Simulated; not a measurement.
# Al2LuGeSi, a composed functional: a self-consistent calculation at fixed positions

Program: an electronic-structure code (development build), plane waves with its own PAW datasets. The cell is a crystal's, with a point defect. It was generated, and needn't be a real material.

## Input

Lengths are in Å, energies in eV and positions fractional. Keys for the starting density, mixing and convergence are left out.

```yaml
crystal:
  lattice:
    - [4.180082, 0.005108, 0.017791]
    - [-2.085617, 3.641042, 0.023075]
    - [0.028291, 0.058703, 6.678747]
  atoms:
    - { symbol: Al, position: [0.368287, 0.65309, 0.671949] }
    - { symbol: Al, position: [0.696199, 0.352958, 0.333772] }
    - { symbol: Lu, position: [0.03294, 0.950158, 0.963395] }
    - { symbol: Ge, position: [0.286471, 0.584869, 0.282204] }
    - { symbol: Si, position: [0.674408, 0.279117, 0.735707] }
kpoints:
  mp_grid: { grid: [5, 5, 3], shift: [0.0, 0.0, 0.5] }
magnetization:
  spin_polarized: false
scf:
  occupations: { method: fermi_dirac }
  lower_state_search: "off"
hamiltonian:
  pseudopotentials: { kind: paw }
  xc: { exchange: { slater: 0.59, pbe: 0.41 }, correlation: pbe }
basis:
  ecutwfc: 420
```

## Result

- Free energy: -20412.0890 eV per cell, -4082.4178 eV per atom (its zero depends on the PAW datasets)
- Energy extrapolated to zero smearing: -20412.0649 eV per cell
- Valence electrons: 49
- k-points at the start of the run: 38
- Spin: not polarised

Electrons near each atom are the smooth valence density's integral over a sphere (radii in Å: Al 1.40, Lu 1.40, Ge 1.40, Si 1.40). The spheres may overlap, only waves up to 11 Å⁻¹ are summed, and the values aren't ionic charges.

| Atom | Electrons |
|---|---|
| Al 1 | 2.26 |
| Al 2 | 2.26 |
| Lu 3 | 22.88 |
| Ge 4 | 13.27 |
| Si 5 | 3.55 |

Long-wave Fourier components of the smooth valence density, as its integral over the cell times exp(-iG·r), in electrons:

| h k l | d, Å | Re | Im |
|---|---|---|---|
| 0 0 1 | 6.678 | 17.2 | -4.20 |
| 0 1 0 | 3.643 | 7.41 | 9.63 |
| 1 0 0 | 3.629 | 14.4 | -12.7 |
| 1 -1 0 | 3.622 | 11.1 | -0.09 |
| 0 0 2 | 3.339 | 4.60 | 12.0 |
| 0 1 1 | 3.222 | 22.8 | 16.7 |
| 1 0 1 | 3.211 | 8.70 | 3.62 |
| 1 -1 -1 | 3.186 | 4.63 | -16.1 |
| 1 -1 1 | 3.182 | 27.1 | -4.84 |
| 0 1 -1 | 3.175 | 14.3 | -7.71 |
| 1 0 -1 | 3.167 | 26.5 | -7.13 |
| 0 1 2 | 2.483 | 16.1 | 4.05 |
| 1 0 2 | 2.477 | 19.9 | 10.4 |
| 1 -1 -2 | 2.457 | 14.3 | -18.7 |

This state isn't known to be the ground state.
